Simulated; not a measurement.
# Sm4Pt8, a composed functional: a self-consistent calculation at fixed positions

Program: an electronic-structure code (development build), plane waves with its own PAW datasets. The cell is a slab in vacuum. It was generated, and needn't be a real material.

## Input

Lengths are in Å, energies in eV and positions fractional. Keys for the starting density, mixing and convergence are left out.

```yaml
crystal:
  lattice:
    - [5.594335, 0.0, 0.0]
    - [2.753178, -4.837501, 0.0]
    - [0.0, 0.0, 24.34708487]
  atoms:
    - { symbol: Sm, position: [0.186621, 0.21971, 0.42233527] }
    - { symbol: Sm, position: [0.570938, 0.498067, 0.60831716] }
    - { symbol: Sm, position: [0.529409, 0.498532, 0.45958901] }
    - { symbol: Sm, position: [0.869993, 0.845334, 0.65088223] }
    - { symbol: Pt, position: [0.678826, 0.712147, 0.35216144] }
    - { symbol: Pt, position: [0.018228, 0.025724, 0.53563239] }
    - { symbol: Pt, position: [0.856741, 0.847723, 0.44542746] }
    - { symbol: Pt, position: [0.224532, 0.18039, 0.62995586] }
    - { symbol: Pt, position: [0.181166, 0.689132, 0.34911777] }
    - { symbol: Pt, position: [0.512828, 0.021882, 0.53646267] }
    - { symbol: Pt, position: [0.691292, 0.173546, 0.35048615] }
    - { symbol: Pt, position: [0.041062, 0.531897, 0.53625828] }
kpoints:
  mp_grid: { grid: [4, 4, 1], shift: [0.5, 0.5, 0.0] }
magnetization:
  spin_polarized: false
scf:
  occupations: { method: fermi_dirac }
  lower_state_search: "off"
hamiltonian:
  pseudopotentials: { kind: paw }
  xc:
    exchange: { pbe: { weight: 1.0, kappa: 1.284, mu: 0.1268 } }
    correlation: lda
efield:
  axis: 3
  dipole_correction: true
basis:
  ecutwfc: 420
```

## Result

- Free energy: -132583.9712 eV per cell, -11048.6643 eV per atom (its zero depends on the PAW datasets)
- Energy extrapolated to zero smearing: -132582.3167 eV per cell
- Valence electrons: 208
- k-points at the start of the run: 8
- Spin: not polarised

Electrons near each atom are the smooth valence density's integral over a sphere (radii in Å: Sm 1.40, Pt 1.40). The spheres may overlap, only waves up to 11 Å⁻¹ are summed, and the values aren't ionic charges.

| Atom | Electrons |
|---|---|
| Sm 1 | 13.70 |
| Sm 2 | 13.71 |
| Sm 3 | 13.73 |
| Sm 4 | 13.71 |
| Pt 5 | 16.89 |
| Pt 6 | 16.98 |
| Pt 7 | 17.02 |
| Pt 8 | 16.89 |
| Pt 9 | 16.84 |
| Pt 10 | 17.00 |
| Pt 11 | 16.88 |
| Pt 12 | 17.00 |

Long-wave Fourier components of the smooth valence density, as its integral over the cell times exp(-iG·r), in electrons:

| h k l | d, Å | Re | Im |
|---|---|---|---|
| 0 0 1 | 24.347 | -164 | -12.8 |
| 0 0 2 | 12.174 | 63.7 | 11.2 |
| 0 0 3 | 8.116 | 21.1 | 4.84 |
| 0 0 4 | 6.087 | -43.0 | -20.8 |
| 0 0 5 | 4.869 | 10.3 | 22.7 |
| 1 0 0 | 4.862 | 10.2 | 11.3 |
| 0 1 0 | 4.838 | 12.0 | 9.65 |
| 1 1 0 | 4.824 | -11.2 | 21.6 |
| 1 0 1 | 4.768 | 1.61 | 0.31 |
| 1 0 -1 | 4.768 | -20.7 | -13.1 |
| 0 1 1 | 4.745 | 2.46 | 2.09 |
| 0 1 -1 | 4.745 | -22.5 | -11.2 |
| 1 1 1 | 4.732 | 20.3 | -26.1 |
| 1 1 -1 | 4.732 | 1.17 | -4.15 |

This state isn't known to be the ground state.
